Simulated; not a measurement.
# Sb4V2HgAs2O6, a composed functional: a self-consistent calculation at fixed positions

Program: an electronic-structure code (development build), plane waves with its own PAW datasets. The cell is a stack of two films. It was generated, and needn't be a real material.

## Input

Lengths are in Å, energies in eV and positions fractional. Keys for the starting density, mixing and convergence are left out.

```yaml
crystal:
  lattice:
    - [5.242799, 0.014567, -0.015981]
    - [-0.7328, 5.144431, -0.01223]
    - [-0.02868, -0.026207, 9.234455]
  atoms:
    - { symbol: Sb, position: [0.505179, 0.813768, 0.094222] }
    - { symbol: Sb, position: [0.114063, 0.171359, 0.158152] }
    - { symbol: Sb, position: [0.556462, 0.103925, 0.423594] }
    - { symbol: Sb, position: [0.95992, 0.691943, 0.337574] }
    - { symbol: V, position: [0.634137, 0.338357, 0.126954] }
    - { symbol: V, position: [0.461754, 0.578665, 0.372269] }
    - { symbol: Hg, position: [0.554039, 0.408235, 0.87828] }
    - { symbol: As, position: [0.513542, 0.878859, 0.630797] }
    - { symbol: As, position: [0.994864, 0.893311, 0.761044] }
    - { symbol: O, position: [0.860539, 0.706678, 0.629795] }
    - { symbol: O, position: [0.895547, 0.671781, 0.886041] }
    - { symbol: O, position: [0.286323, 0.657601, 0.731479] }
    - { symbol: O, position: [0.156314, 0.080588, 0.898882] }
    - { symbol: O, position: [0.703534, 0.114306, 0.713848] }
    - { symbol: O, position: [0.251417, 0.101073, 0.635389] }
kpoints:
  mp_grid: { grid: [4, 4, 2], shift: [0.0, 0.0, 0.0] }
magnetization:
  spin_polarized: false
scf:
  occupations: { method: fermi_dirac }
  lower_state_search: "off"
hamiltonian:
  pseudopotentials: { kind: paw }
  xc: { exchange: { pbe: 0.65, rpbe: 0.35 }, correlation: lyp }
basis:
  ecutwfc: 420
```

## Result

- Free energy: -58680.1992 eV per cell, -3912.0133 eV per atom (its zero depends on the PAW datasets)
- Energy extrapolated to zero smearing: -58680.0686 eV per cell
- Valence electrons: 172
- k-points at the start of the run: 20
- Spin: not polarised

Electrons near each atom are the smooth valence density's integral over a sphere (radii in Å: Sb 1.40, V 1.40, Hg 1.40, As 1.40, O 0.95). The spheres may overlap, only waves up to 11 Å⁻¹ are summed, and the values aren't ionic charges.

| Atom | Electrons |
|---|---|
| Sb 1 | 13.15 |
| Sb 2 | 13.09 |
| Sb 3 | 13.39 |
| Sb 4 | 13.13 |
| V 5 | 12.32 |
| V 6 | 12.18 |
| Hg 7 | 18.70 |
| As 8 | 15.92 |
| As 9 | 16.55 |
| O 10 | 5.84 |
| O 11 | 5.82 |
| O 12 | 5.67 |
| O 13 | 5.69 |
| O 14 | 5.84 |
| O 15 | 5.68 |

Long-wave Fourier components of the smooth valence density, as its integral over the cell times exp(-iG·r), in electrons:

| h k l | d, Å | Re | Im |
|---|---|---|---|
| 0 0 1 | 9.234 | 3.78 | 9.51 |
| 1 0 0 | 5.192 | -28.2 | 9.63 |
| 0 1 0 | 5.146 | 11.5 | 12.9 |
| 0 0 2 | 4.617 | -20.5 | 0.25 |
| 1 0 -1 | 4.539 | 4.04 | -3.67 |
| 1 0 1 | 4.513 | 2.00 | 4.72 |
| 0 1 -1 | 4.506 | -1.45 | -30.4 |
| 0 1 1 | 4.485 | -23.0 | -3.37 |
| 1 -1 0 | 3.938 | 13.3 | -22.2 |
| 1 -1 -1 | 3.623 | 9.15 | -13.9 |
| 1 -1 1 | 3.621 | 27.2 | -2.51 |
| 1 0 -2 | 3.462 | -18.2 | -0.33 |
| 0 1 -2 | 3.446 | -1.59 | 18.6 |
| 1 0 2 | 3.439 | -27.2 | 7.10 |

This state isn't known to be the ground state.
